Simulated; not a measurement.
# Tl4K4O4, a composed functional: a self-consistent calculation at fixed positions

Program: an electronic-structure code (development build), plane waves with its own PAW datasets. The cell is a slab in vacuum. It was generated, and needn't be a real material.

## Input

Lengths are in Å, energies in eV and positions fractional. Keys for the starting density, mixing and convergence are left out.

```yaml
crystal:
  lattice:
    - [6.494964, 0.0, 0.0]
    - [1.998779, -6.436778, 0.0]
    - [0.0, 0.0, 19.508193]
  atoms:
    - { symbol: Tl, position: [0.867012, 0.654834, 0.030062] }
    - { symbol: Tl, position: [0.874511, 0.561595, 0.222804] }
    - { symbol: Tl, position: [0.152955, 0.212502, 0.092553] }
    - { symbol: Tl, position: [0.260527, 0.999633, 0.267771] }
    - { symbol: K, position: [0.726798, 0.058997, 0.184394] }
    - { symbol: K, position: [0.799766, 0.869123, 0.360454] }
    - { symbol: K, position: [0.387068, 0.646129, 0.135542] }
    - { symbol: K, position: [0.490779, 0.418847, 0.324959] }
    - { symbol: O, position: [0.817414, 0.409207, 0.093001] }
    - { symbol: O, position: [0.832716, 0.226315, 0.28746] }
    - { symbol: O, position: [0.231412, 0.426563, 0.017047] }
    - { symbol: O, position: [0.326467, 0.305481, 0.201415] }
kpoints:
  mp_grid: { grid: [3, 3, 1], shift: [0.0, 0.0, 0.0] }
magnetization:
  spin_polarized: false
scf:
  occupations: { method: fermi_dirac }
  lower_state_search: "off"
hamiltonian:
  pseudopotentials: { kind: paw }
  xc:
    exchange: { pbe: { weight: 1.0, kappa: 0.524, mu: 0.1257 } }
    correlation: pbe
basis:
  ecutwfc: 420
```

## Result

- Free energy: -53390.7591 eV per cell, -4449.2299 eV per atom (its zero depends on the PAW datasets)
- Energy extrapolated to zero smearing: -53390.6622 eV per cell
- Valence electrons: 112
- k-points at the start of the run: 5
- Spin: not polarised

Electrons near each atom are the smooth valence density's integral over a sphere (radii in Å: Tl 1.40, K 1.40, O 0.95). The spheres may overlap, only waves up to 11 Å⁻¹ are summed, and the values aren't ionic charges.

| Atom | Electrons |
|---|---|
| Tl 1 | 11.27 |
| Tl 2 | 11.15 |
| Tl 3 | 11.29 |
| Tl 4 | 11.16 |
| K 5 | 7.89 |
| K 6 | 7.82 |
| K 7 | 7.83 |
| K 8 | 7.91 |
| O 9 | 5.51 |
| O 10 | 5.44 |
| O 11 | 5.40 |
| O 12 | 5.41 |

Long-wave Fourier components of the smooth valence density, as its integral over the cell times exp(-iG·r), in electrons:

| h k l | d, Å | Re | Im |
|---|---|---|---|
| 0 0 1 | 19.508 | 35.3 | -79.5 |
| 0 0 2 | 9.754 | -22.5 | -23.8 |
| 0 0 3 | 6.503 | 10.1 | -0.14 |
| 0 1 0 | 6.437 | -12.9 | -9.51 |
| 1 0 0 | 6.203 | 11.7 | 4.51 |
| 0 1 1 | 6.113 | -27.2 | -1.80 |
| 0 1 -1 | 6.113 | -7.26 | -5.72 |
| 1 0 1 | 5.911 | 16.3 | -8.64 |
| 1 0 -1 | 5.911 | 8.48 | -2.58 |
| 0 1 2 | 5.372 | -19.8 | 19.6 |
| 0 1 -2 | 5.372 | -5.54 | -3.41 |
| 1 1 0 | 5.325 | -16.7 | -3.84 |
| 1 0 2 | 5.234 | 1.43 | -9.52 |
| 1 0 -2 | 5.234 | 16.3 | 5.31 |

This state isn't known to be the ground state.
